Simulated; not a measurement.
# La4CoLiO8, a composed functional: a self-consistent calculation at fixed positions

Program: an electronic-structure code (development build), plane waves with its own PAW datasets. The cell is a known structure type with other elements put in, at an estimated volume. It was generated, and needn't be a real material.

## Input

Lengths are in Å, energies in eV and positions fractional. Keys for the starting density, mixing and convergence are left out.

```yaml
crystal:
  lattice:
    - [-5.27520795, 0.0, 0.0]
    - [0.0, -5.27450457, 0.0]
    - [0.0, 2.63725229, 6.60639058]
  atoms:
    - { symbol: La, position: [0.0, 0.3622, 0.7244] }
    - { symbol: La, position: [0.0, 0.6378, 0.2756] }
    - { symbol: La, position: [0.5, 0.8622, 0.7244] }
    - { symbol: La, position: [0.5, 0.1378, 0.2756] }
    - { symbol: Co, position: [0.0, 0.0, 0.0] }
    - { symbol: Li, position: [0.5, 0.5, 0.0] }
    - { symbol: O, position: [0.752, 0.767, 0.0] }
    - { symbol: O, position: [0.248, 0.233, 0.0] }
    - { symbol: O, position: [0.752, 0.233, 0.0] }
    - { symbol: O, position: [0.248, 0.767, 0.0] }
    - { symbol: O, position: [0.0, 0.1808, 0.3616] }
    - { symbol: O, position: [0.0, 0.8192, 0.6384] }
    - { symbol: O, position: [0.5, 0.6808, 0.3616] }
    - { symbol: O, position: [0.5, 0.3192, 0.6384] }
kpoints:
  mp_grid: { grid: [4, 4, 3], shift: [0.0, 0.5, 0.0] }
magnetization:
  spin_polarized: false
scf:
  occupations: { method: cold, width: 0.1636 }
  lower_state_search: "off"
hamiltonian:
  pseudopotentials: { kind: paw }
  xc: { exchange: slater, correlation: vwn5 }
basis:
  ecutwfc: 420
```

## Result

- Free energy: -34034.5615 eV per cell, -2431.0401 eV per atom (its zero depends on the PAW datasets)
- Energy extrapolated to zero smearing: -34034.5832 eV per cell
- Valence electrons: 112
- k-points at the start of the run: 18
- Spin: not polarised

Electrons near each atom are the smooth valence density's integral over a sphere (radii in Å: La 1.40, Co 1.39, Li 1.40, O 0.95). The spheres may overlap, only waves up to 11 Å⁻¹ are summed, and the values aren't ionic charges.

| Atom | Electrons |
|---|---|
| La 1 | 8.20 |
| La 2 | 8.20 |
| La 3 | 8.24 |
| La 4 | 8.24 |
| Co 5 | 18.40 |
| Li 6 | 4.01 |
| O 7 | 5.71 |
| O 8 | 5.71 |
| O 9 | 5.71 |
| O 10 | 5.71 |
| O 11 | 5.56 |
| O 12 | 5.56 |
| O 13 | 5.58 |
| O 14 | 5.58 |

Long-wave Fourier components of the smooth valence density, as its integral over the cell times exp(-iG·r), in electrons:

| h k l | d, Å | Re | Im |
|---|---|---|---|
| 0 0 1 | 6.606 | 21.0 | 0.00 |
| 1 0 0 | 5.275 | 12.7 | 0.00 |
| 0 1 -1 | 4.899 | 14.7 | 0.00 |
| 0 1 0 | 4.899 | 14.7 | 0.00 |
| 1 0 1 | 4.122 | 12.2 | 0.00 |
| 1 0 -1 | 4.122 | 12.2 | 0.00 |
| 1 1 -1 | 3.590 | 10.3 | 0.00 |
| 1 -1 1 | 3.590 | 10.3 | 0.00 |
| 1 1 0 | 3.590 | 10.3 | 0.00 |
| 1 -1 0 | 3.590 | 10.3 | 0.00 |
| 0 1 -2 | 3.381 | 13.2 | 0.00 |
| 0 1 1 | 3.381 | 13.2 | 0.00 |
| 0 0 2 | 3.303 | 13.2 | 0.00 |
| 1 1 -2 | 2.846 | 9.78 | 0.00 |

This state isn't known to be the ground state.
